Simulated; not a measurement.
# CrF6K2Na, PBE: a self-consistent calculation at fixed positions

Program: an electronic-structure code (development build), plane waves with its own PAW datasets. The cell is disordered. It was generated, and needn't be a real material.

## Input

Lengths are in Å, energies in eV and positions fractional. Keys for the starting density, mixing and convergence are left out.

```yaml
crystal:
  lattice:
    - [5.469528, 0.232326, 0.481902]
    - [-0.257078, 5.776678, -0.871962]
    - [-0.530499, -1.15091, 5.054036]
  atoms:
    - { symbol: Cr, position: [0.838233, 0.831295, 0.811045] }
    - { symbol: F, position: [0.809083, 0.763604, 0.344294] }
    - { symbol: F, position: [0.874322, 0.576548, 0.030206] }
    - { symbol: F, position: [0.919034, 0.285557, 0.839159] }
    - { symbol: F, position: [0.546917, 0.36309, 0.375771] }
    - { symbol: F, position: [0.081964, 0.063902, 0.627754] }
    - { symbol: F, position: [0.772071, 0.063993, 0.569955] }
    - { symbol: K, position: [0.018444, 0.3571, 0.358881] }
    - { symbol: K, position: [0.453667, 0.354864, 0.87133] }
    - { symbol: Na, position: [0.442405, 0.943088, 0.243851] }
kpoints:
  mp_grid: { grid: [4, 4, 4], shift: [0.0, 0.5, 0.0] }
magnetization:
  spin_polarized: false
scf:
  occupations: { method: fermi_dirac }
  lower_state_search: "off"
hamiltonian:
  pseudopotentials: { kind: paw }
  xc: pbe
basis:
  ecutwfc: 420
```

## Result

- Free energy: -12777.0392 eV per cell, -1277.7039 eV per atom (its zero depends on the PAW datasets)
- Energy extrapolated to zero smearing: -12776.8184 eV per cell
- Valence electrons: 83
- k-points at the start of the run: 32
- Spin: not polarised

Electrons near each atom are the smooth valence density's integral over a sphere (radii in Å: Cr 1.40, F 0.96, K 1.40, Na 1.40). The spheres may overlap, only waves up to 11 Å⁻¹ are summed, and the values aren't ionic charges.

| Atom | Electrons |
|---|---|
| Cr 1 | 12.80 |
| F 2 | 6.69 |
| F 3 | 6.70 |
| F 4 | 6.74 |
| F 5 | 6.67 |
| F 6 | 6.75 |
| F 7 | 6.77 |
| K 8 | 7.90 |
| K 9 | 7.90 |
| Na 10 | 8.27 |

Long-wave Fourier components of the smooth valence density, as its integral over the cell times exp(-iG·r), in electrons:

| h k l | d, Å | Re | Im |
|---|---|---|---|
| 1 0 0 | 5.492 | 12.0 | 23.6 |
| 0 1 0 | 5.458 | 5.48 | -5.18 |
| 0 0 1 | 4.862 | -3.94 | 4.42 |
| 0 1 -1 | 4.526 | -14.1 | -0.49 |
| 1 -1 0 | 3.922 | 12.1 | -2.53 |
| 1 1 0 | 3.822 | -10.2 | 4.69 |
| 1 0 -1 | 3.702 | 5.72 | -12.5 |
| 1 0 1 | 3.582 | -6.35 | 13.5 |
| 1 1 -1 | 3.509 | 1.42 | -12.6 |
| 1 -1 1 | 3.477 | -7.80 | 7.90 |
| 0 1 1 | 3.117 | -5.97 | 12.2 |
| 0 2 -1 | 2.857 | -7.15 | 7.06 |
| 1 -1 -1 | 2.754 | 2.26 | -21.1 |
| 2 0 0 | 2.746 | 10.3 | 20.2 |

This state isn't known to be the ground state.
